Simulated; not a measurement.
# N4Be4Tb2, PBE: a self-consistent calculation at fixed positions

Program: an electronic-structure code (development build), plane waves with its own PAW datasets. The cell is a known structure type with other elements put in, then strained and with its atoms displaced. It was generated, and needn't be a real material.

## Input

Lengths are in Å, energies in eV and positions fractional. Keys for the starting density, mixing and convergence are left out.

```yaml
crystal:
  lattice:
    - [-2.792443, 2.795471, 3.471566]
    - [2.758655, -2.794373, 3.443365]
    - [2.790428, 2.792358, -3.470678]
  atoms:
    - { symbol: "N", position: [0.314119, 0.827887, 0.158732] }
    - { symbol: "N", position: [0.853227, 0.67027, 0.495621] }
    - { symbol: "N", position: [0.65325, 0.150738, 0.814709] }
    - { symbol: "N", position: [0.182268, 0.3355, 0.508259] }
    - { symbol: Be, position: [0.877487, 0.380795, 0.274482] }
    - { symbol: Be, position: [0.384841, 0.130658, 0.49826] }
    - { symbol: Be, position: [0.137369, 0.624291, 0.752872] }
    - { symbol: Be, position: [0.604367, 0.867744, 0.506136] }
    - { symbol: Tb, position: [0.262085, 0.266856, 0.00953] }
    - { symbol: Tb, position: [0.776398, 0.744583, 0.03386] }
kpoints:
  mp_grid: { grid: [4, 4, 5], shift: [0.0, 0.0, 0.5] }
magnetization:
  spin_polarized: false
scf:
  occupations: { method: fermi_dirac }
  lower_state_search: "off"
hamiltonian:
  pseudopotentials: { kind: paw }
  xc: pbe
basis:
  ecutwfc: 420
```

## Result

- Free energy: -21794.5904 eV per cell, -2179.4590 eV per atom (its zero depends on the PAW datasets)
- Energy extrapolated to zero smearing: -21793.7857 eV per cell
- Valence electrons: 66
- k-points at the start of the run: 42
- Spin: not polarised

Electrons near each atom are the smooth valence density's integral over a sphere (radii in Å: N 1.02, Be 1.31, Tb 1.40). The spheres may overlap, only waves up to 11 Å⁻¹ are summed, and the values aren't ionic charges.

| Atom | Electrons |
|---|---|
| N 1 | 5.09 |
| N 2 | 5.09 |
| N 3 | 5.08 |
| N 4 | 5.09 |
| Be 5 | 3.96 |
| Be 6 | 4.30 |
| Be 7 | 4.09 |
| Be 8 | 3.89 |
| Tb 9 | 16.97 |
| Tb 10 | 16.98 |

Long-wave Fourier components of the smooth valence density, as its integral over the cell times exp(-iG·r), in electrons:

| h k l | d, Å | Re | Im |
|---|---|---|---|
| 1 0 -1 | 4.349 | -0.88 | 0.58 |
| 1 0 0 | 4.347 | 1.33 | -1.22 |
| 0 1 -1 | 4.345 | -4.43 | -0.29 |
| 0 1 0 | 4.307 | -1.87 | 0.48 |
| 1 -1 0 | 3.939 | 21.3 | -2.99 |
| 0 0 1 | 3.936 | 21.0 | -3.30 |
| 1 1 -1 | 3.457 | -7.01 | 0.41 |
| 1 -1 1 | 2.794 | 14.4 | -4.81 |
| 1 -1 -1 | 2.774 | 16.4 | 1.57 |
| 2 0 -1 | 2.608 | -25.2 | 0.85 |
| 1 1 -2 | 2.606 | -24.6 | -1.78 |
| 0 2 -1 | 2.589 | -23.7 | -1.70 |
| 1 1 0 | 2.589 | -24.4 | 4.52 |
| 2 -1 0 | 2.351 | 9.99 | -1.40 |

This state isn't known to be the ground state.
